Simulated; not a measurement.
# Zn6FeSb2, PBE: a self-consistent calculation at fixed positions

Program: an electronic-structure code (development build), plane waves with its own PAW datasets. The cell is a known structure type with other elements put in, then strained and with its atoms displaced. It was generated, and needn't be a real material.

## Input

Lengths are in Å, energies in eV and positions fractional. Keys for the starting density, mixing and convergence are left out.

```yaml
crystal:
  lattice:
    - [6.658745, -0.037894, -0.086993]
    - [-3.36219, 5.935135, 0.00304]
    - [-0.044712, -0.02401, 3.536222]
  atoms:
    - { symbol: Zn, position: [0.242319, 0.001988, 0.984632] }
    - { symbol: Zn, position: [0.774578, 0.767526, 0.996705] }
    - { symbol: Zn, position: [0.980747, 0.226329, 0.032409] }
    - { symbol: Zn, position: [0.592553, 0.977777, 0.546598] }
    - { symbol: Zn, position: [0.39476, 0.394697, 0.539425] }
    - { symbol: Zn, position: [0.997881, 0.541188, 0.514782] }
    - { symbol: Fe, position: [0.984998, 0.962995, 0.481555] }
    - { symbol: Sb, position: [0.352546, 0.692733, 0.974177] }
    - { symbol: Sb, position: [0.687041, 0.357346, 0.115468] }
kpoints:
  mp_grid: { grid: [3, 3, 5], shift: [0.5, 0.5, 0.0] }
magnetization:
  spin_polarized: false
scf:
  occupations: { method: fermi_dirac }
  lower_state_search: "off"
hamiltonian:
  pseudopotentials: { kind: paw }
  xc: pbe
basis:
  ecutwfc: 420
```

## Result

- Free energy: -37358.0821 eV per cell, -4150.8980 eV per atom (its zero depends on the PAW datasets)
- Energy extrapolated to zero smearing: -37357.9905 eV per cell
- Valence electrons: 118
- k-points at the start of the run: 23
- Spin: not polarised

Electrons near each atom are the smooth valence density's integral over a sphere (radii in Å: Zn 1.40, Fe 1.40, Sb 1.40). The spheres may overlap, only waves up to 11 Å⁻¹ are summed, and the values aren't ionic charges.

| Atom | Electrons |
|---|---|
| Zn 1 | 11.53 |
| Zn 2 | 11.80 |
| Zn 3 | 11.46 |
| Zn 4 | 11.49 |
| Zn 5 | 11.30 |
| Zn 6 | 11.64 |
| Fe 7 | 16.00 |
| Sb 8 | 13.49 |
| Sb 9 | 13.51 |

Long-wave Fourier components of the smooth valence density, as its integral over the cell times exp(-iG·r), in electrons:

| h k l | d, Å | Re | Im |
|---|---|---|---|
| 0 1 0 | 5.915 | 7.08 | 2.92 |
| 1 -1 0 | 5.830 | 5.54 | 1.29 |
| 1 0 0 | 5.773 | 8.11 | 3.57 |
| 0 0 1 | 3.535 | 5.43 | -1.56 |
| 1 -2 0 | 3.410 | 17.9 | -0.19 |
| 1 1 0 | 3.376 | 9.77 | -2.09 |
| 2 -1 0 | 3.328 | 10.2 | -2.20 |
| 1 0 -1 | 3.055 | -12.2 | 3.95 |
| 0 1 -1 | 3.053 | 5.55 | -0.24 |
| 1 -1 -1 | 3.044 | 1.33 | -0.83 |
| 0 1 1 | 3.016 | -8.08 | 4.77 |
| 1 -1 1 | 3.002 | -9.56 | -0.05 |
| 1 0 1 | 2.976 | 3.00 | -4.98 |
| 0 2 0 | 2.958 | 11.2 | 13.4 |

This state isn't known to be the ground state.
